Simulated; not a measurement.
# Mg2Cd, PBE0: a self-consistent calculation at fixed positions

Program: an electronic-structure code (development build), plane waves with its own PAW datasets. The cell is a known structure type with other elements put in, at an estimated volume. It was generated, and needn't be a real material.

## Input

Lengths are in Å, energies in eV and positions fractional. Keys for the starting density, mixing and convergence are left out.

```yaml
crystal:
  lattice:
    - [0.0, 2.950928, 0.0]
    - [2.950928, 0.0, 0.0]
    - [1.475464, 1.475464, -6.911248]
  atoms:
    - { symbol: Mg, position: [0.324, 0.324, 0.352] }
    - { symbol: Mg, position: [0.676, 0.676, 0.648] }
    - { symbol: Cd, position: [0.0, 0.0, 0.0] }
kpoints:
  mp_grid: { grid: [4, 4, 2], shift: [0, 0, 0] }
magnetization:
  spin_polarized: false
scf:
  occupations: { method: fermi_dirac }
hamiltonian:
  pseudopotentials: { kind: paw }
  xc: pbe0
basis:
  ecutwfc: 420
```

## Result

The hybrid ran on the mesh above. Its free energy and density were then corrected to a 6×6×3 mesh, by adding the change that a PBE run showed between the two meshes.

- Free energy: -12105.8015 eV per cell, -4035.2672 eV per atom (its zero depends on the PAW datasets)
- Valence electrons: 40
- k-points at the start of the run: 14
- Spin: not polarised

Electrons near each atom are the smooth valence density's integral over a sphere (radii in Å: Mg 1.40, Cd 1.40). The spheres may overlap, only waves up to 11 Å⁻¹ are summed, and the values aren't ionic charges.

| Atom | Electrons |
|---|---|
| Mg 1 | 9.02 |
| Mg 2 | 9.02 |
| Cd 3 | 18.79 |

Long-wave Fourier components of the smooth valence density, as its integral over the cell times exp(-iG·r), in electrons:

| h k l | d, Å | Re | Im |
|---|---|---|---|
| 0 0 1 | 6.911 | 7.40 | 0.00 |
| 0 0 2 | 3.456 | 10.5 | 0.00 |
| 0 1 0 | 2.886 | 6.86 | 0.00 |
| 0 1 1 | 2.886 | 6.90 | 0.00 |
| 1 0 0 | 2.886 | 6.86 | 0.00 |
| 1 0 1 | 2.886 | 6.90 | 0.00 |
| 0 1 2 | 2.485 | 24.3 | 0.00 |
| 0 1 -1 | 2.485 | 24.3 | 0.00 |
| 1 0 2 | 2.485 | 24.3 | 0.00 |
| 1 0 -1 | 2.485 | 24.3 | 0.00 |
| 0 0 3 | 2.304 | 22.4 | 0.00 |
| 1 1 1 | 2.087 | 21.5 | 0.00 |
| 1 -1 0 | 2.087 | 21.6 | 0.00 |
| 0 1 3 | 2.018 | 0.91 | 0.00 |

This state isn't known to be the ground state.
